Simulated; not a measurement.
# O8Rb4Li2V2, r2SCAN: a self-consistent calculation at fixed positions

Program: an electronic-structure code (development build), plane waves with its own PAW datasets. The cell is a slab in vacuum. It was generated, and needn't be a real material.

## Input

Lengths are in Å, energies in eV and positions fractional. Keys for the starting density, mixing and convergence are left out.

```yaml
crystal:
  lattice:
    - [7.892295, 0.0, 0.0]
    - [0.321602, -10.473279, 0.0]
    - [0.0, 0.0, 19.89406451]
  atoms:
    - { symbol: O, position: [0.716153, 0.318302, 0.42726312] }
    - { symbol: O, position: [0.215386, 0.911993, 0.49483227] }
    - { symbol: O, position: [0.70905, 0.530835, 0.51700805] }
    - { symbol: O, position: [0.230867, 0.147033, 0.57273688] }
    - { symbol: Rb, position: [0.049755, 0.417618, 0.49242893] }
    - { symbol: Rb, position: [0.557473, 0.827563, 0.43475082] }
    - { symbol: O, position: [0.397617, 0.432855, 0.48424599] }
    - { symbol: O, position: [0.907489, 0.799766, 0.44861826] }
    - { symbol: Li, position: [0.828976, 0.68612, 0.52879186] }
    - { symbol: Li, position: [0.319395, 0.990735, 0.56349973] }
    - { symbol: O, position: [0.569419, 0.002533, 0.54986794] }
    - { symbol: O, position: [0.066599, 0.661624, 0.5406618] }
    - { symbol: Rb, position: [0.401467, 0.14596, 0.43856461] }
    - { symbol: Rb, position: [0.903476, 0.068106, 0.49625649] }
    - { symbol: V, position: [0.597375, 0.45268, 0.45975025] }
    - { symbol: V, position: [0.109416, 0.778843, 0.48043634] }
kpoints:
  mp_grid: { grid: [3, 2, 1], shift: [0.0, 0.5, 0.0] }
magnetization:
  spin_polarized: false
scf:
  occupations: { method: methfessel_paxton, width: 0.0773 }
  lower_state_search: "off"
hamiltonian:
  pseudopotentials: { kind: paw }
  xc: r2scan
efield:
  axis: 3
  dipole_correction: true
  amplitude: 0.217
basis:
  ecutwfc: 500
```

## Result

- Free energy: -23906.5992 eV per cell, -1494.1624 eV per atom (its zero depends on the PAW datasets)
- Energy extrapolated to zero smearing: -23906.5939 eV per cell
- Valence electrons: 116
- k-points at the start of the run: 3
- Spin: not polarised

Electrons near each atom are the smooth valence density's integral over a sphere (radii in Å: O 0.95, Rb 1.40, Li 1.40, V 1.40). The spheres may overlap, only waves up to 11 Å⁻¹ are summed, and the values aren't ionic charges.

| Atom | Electrons |
|---|---|
| O 1 | 5.60 |
| O 2 | 5.76 |
| O 3 | 5.72 |
| O 4 | 5.37 |
| Rb 5 | 7.46 |
| Rb 6 | 7.46 |
| O 7 | 5.68 |
| O 8 | 5.69 |
| Li 9 | 3.28 |
| Li 10 | 3.98 |
| O 11 | 5.39 |
| O 12 | 5.65 |
| Rb 13 | 7.46 |
| Rb 14 | 7.46 |
| V 15 | 14.03 |
| V 16 | 13.97 |

Long-wave Fourier components of the smooth valence density, as its integral over the cell times exp(-iG·r), in electrons:

| h k l | d, Å | Re | Im |
|---|---|---|---|
| 0 0 1 | 19.894 | -110 | -8.95 |
| 0 1 0 | 10.473 | 0.81 | 6.55 |
| 0 0 2 | 9.947 | 94.4 | 16.0 |
| 0 1 1 | 9.268 | 0.41 | -3.61 |
| 0 1 -1 | 9.268 | -0.32 | -10.4 |
| 1 0 0 | 7.889 | -0.84 | -0.93 |
| 1 0 1 | 7.333 | 5.28 | 5.87 |
| 1 0 -1 | 7.333 | -6.09 | -3.76 |
| 0 1 2 | 7.213 | -2.88 | 2.02 |
| 0 1 -2 | 7.213 | -1.83 | 14.4 |
| 0 0 3 | 6.631 | -72.2 | -20.0 |
| 1 1 0 | 6.396 | 4.91 | 2.91 |
| 1 -1 0 | 6.210 | 0.37 | -31.8 |
| 1 0 2 | 6.181 | -6.10 | -9.83 |

This state isn't known to be the ground state.
